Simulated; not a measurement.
# Na4HgSP, a composed functional: a self-consistent calculation at fixed positions

Program: an electronic-structure code (development build), plane waves with its own PAW datasets. The cell is a crystal's, with a point defect. It was generated, and needn't be a real material.

## Input

Lengths are in Å, energies in eV and positions fractional. Keys for the starting density, mixing and convergence are left out.

```yaml
crystal:
  lattice:
    - [5.05194, 0.011897, 0.023188]
    - [-2.515667, 4.414163, -0.027623]
    - [0.032406, -2.978087, 8.493653]
  atoms:
    - { symbol: Na, position: [0.206593, 0.39772, 0.596072] }
    - { symbol: Na, position: [0.787517, 0.619907, 0.391068] }
    - { symbol: Hg, position: [0.987008, 0.900797, 0.986918] }
    - { symbol: S, position: [0.101091, 0.162003, 0.293198] }
    - { symbol: P, position: [0.913244, 0.828782, 0.698082] }
    - { symbol: Na, position: [0.435496, 0.776938, 0.169567] }
    - { symbol: Na, position: [0.633836, 0.207059, 0.803729] }
kpoints:
  mp_grid: { grid: [4, 4, 2], shift: [0.0, 0.5, 0.0] }
magnetization:
  spin_polarized: false
scf:
  occupations: { method: fermi_dirac }
  lower_state_search: "off"
hamiltonian:
  pseudopotentials: { kind: paw }
  xc: { exchange: { rpbe: 0.89, b88: 0.11 }, correlation: pbesol }
basis:
  ecutwfc: 420
```

## Result

- Free energy: -21483.2052 eV per cell, -3069.0293 eV per atom (its zero depends on the PAW datasets)
- Energy extrapolated to zero smearing: -21483.1553 eV per cell
- Valence electrons: 67
- k-points at the start of the run: 16
- Spin: not polarised

Electrons near each atom are the smooth valence density's integral over a sphere (radii in Å: Na 1.40, Hg 1.40, S 1.32, P 1.39). The spheres may overlap, only waves up to 11 Å⁻¹ are summed, and the values aren't ionic charges.

| Atom | Electrons |
|---|---|
| Na 1 | 8.32 |
| Na 2 | 8.29 |
| Hg 3 | 18.61 |
| S 4 | 5.28 |
| P 5 | 4.38 |
| Na 6 | 8.20 |
| Na 7 | 8.26 |

Long-wave Fourier components of the smooth valence density, as its integral over the cell times exp(-iG·r), in electrons:

| h k l | d, Å | Re | Im |
|---|---|---|---|
| 0 0 1 | 8.482 | 9.03 | 0.67 |
| 0 1 -1 | 4.360 | 9.96 | 8.99 |
| 1 0 0 | 4.334 | 13.8 | 3.17 |
| 1 -1 0 | 4.305 | 15.8 | -4.74 |
| 0 0 2 | 4.241 | 3.60 | 1.41 |
| 0 1 0 | 4.166 | 7.98 | 9.05 |
| 1 -1 1 | 4.154 | 6.19 | -10.2 |
| 1 0 -1 | 4.149 | 8.77 | 0.23 |
| 0 1 -2 | 3.643 | 0.51 | 7.64 |
| 1 0 1 | 3.623 | 2.53 | 3.77 |
| 1 -1 -1 | 3.587 | -1.86 | -2.65 |
| 1 -1 2 | 3.338 | 34.4 | -4.08 |
| 0 1 1 | 3.325 | 32.3 | 9.89 |
| 1 0 -2 | 3.319 | 34.4 | -6.49 |

This state isn't known to be the ground state.
